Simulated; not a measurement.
# Se8Cd2Sn2Ag4, PBE: a self-consistent calculation at fixed positions

Program: an electronic-structure code (development build), plane waves with its own PAW datasets. The cell is a known structure type with other elements put in, at an estimated volume. It was generated, and needn't be a real material.

## Input

Lengths are in Å, energies in eV and positions fractional. Keys for the starting density, mixing and convergence are left out.

```yaml
crystal:
  lattice:
    - [8.327299, 0.0, 0.0]
    - [0.0, 7.224013, 0.0]
    - [0.0, 0.0, 6.879643]
  atoms:
    - { symbol: Se, position: [0.0, 0.637, 0.148] }
    - { symbol: Se, position: [0.5, 0.363, 0.648] }
    - { symbol: Cd, position: [0.0, 0.6398, 0.53] }
    - { symbol: Cd, position: [0.5, 0.3602, 0.03] }
    - { symbol: Se, position: [0.256, 0.178, 0.13] }
    - { symbol: Se, position: [0.244, 0.822, 0.63] }
    - { symbol: Se, position: [0.744, 0.178, 0.13] }
    - { symbol: Se, position: [0.756, 0.822, 0.63] }
    - { symbol: Sn, position: [0.0, 0.339, 0.03] }
    - { symbol: Sn, position: [0.5, 0.661, 0.53] }
    - { symbol: Ag, position: [0.2505, 0.1579, 0.502] }
    - { symbol: Ag, position: [0.2495, 0.8421, 0.002] }
    - { symbol: Ag, position: [0.7495, 0.1579, 0.502] }
    - { symbol: Ag, position: [0.7505, 0.8421, 0.002] }
    - { symbol: Se, position: [0.0, 0.32, 0.663] }
    - { symbol: Se, position: [0.5, 0.68, 0.163] }
kpoints:
  mp_grid: { grid: [2, 3, 3], shift: [0.0, 0.0, 0.5] }
magnetization:
  spin_polarized: false
scf:
  occupations: { method: gaussian, width: 0.1006 }
  lower_state_search: "off"
hamiltonian:
  pseudopotentials: { kind: paw }
  xc: pbe
basis:
  ecutwfc: 420
```

## Result

- Free energy: -102675.6343 eV per cell, -6417.2271 eV per atom (its zero depends on the PAW datasets)
- Energy extrapolated to zero smearing: -102675.6343 eV per cell
- Valence electrons: 272
- k-points at the start of the run: 8
- Spin: not polarised

Electrons near each atom are the smooth valence density's integral over a sphere (radii in Å: Se 1.40, Cd 1.40, Sn 1.40, Ag 1.40). The spheres may overlap, only waves up to 11 Å⁻¹ are summed, and the values aren't ionic charges.

| Atom | Electrons |
|---|---|
| Se 1 | 15.23 |
| Se 2 | 15.23 |
| Cd 3 | 18.93 |
| Cd 4 | 18.93 |
| Se 5 | 15.19 |
| Se 6 | 15.19 |
| Se 7 | 15.19 |
| Se 8 | 15.19 |
| Sn 9 | 12.50 |
| Sn 10 | 12.50 |
| Ag 11 | 18.10 |
| Ag 12 | 18.10 |
| Ag 13 | 18.10 |
| Ag 14 | 18.10 |
| Se 15 | 15.17 |
| Se 16 | 15.17 |

Long-wave Fourier components of the smooth valence density, as its integral over the cell times exp(-iG·r), in electrons:

| h k l | d, Å | Re | Im |
|---|---|---|---|
| 0 1 0 | 7.224 | -4.33 | 0.00 |
| 1 1 0 | 5.457 | 0.00 | 5.36 |
| 1 -1 0 | 5.457 | 0.00 | -5.36 |
| 1 0 1 | 5.304 | -10.8 | 5.25 |
| 1 0 -1 | 5.304 | -10.8 | -5.25 |
| 0 1 1 | 4.982 | -5.68 | 1.80 |
| 0 1 -1 | 4.982 | 5.68 | 1.80 |
| 1 1 1 | 4.275 | 4.62 | 2.93 |
| 1 1 -1 | 4.275 | 4.62 | -2.93 |
| 1 -1 1 | 4.275 | 4.62 | 2.93 |
| 1 -1 -1 | 4.275 | 4.62 | -2.93 |
| 2 0 0 | 4.164 | -8.77 | 0.00 |
| 0 2 0 | 3.612 | -85.4 | 0.00 |
| 2 1 0 | 3.607 | -107 | 0.00 |

This state isn't known to be the ground state.
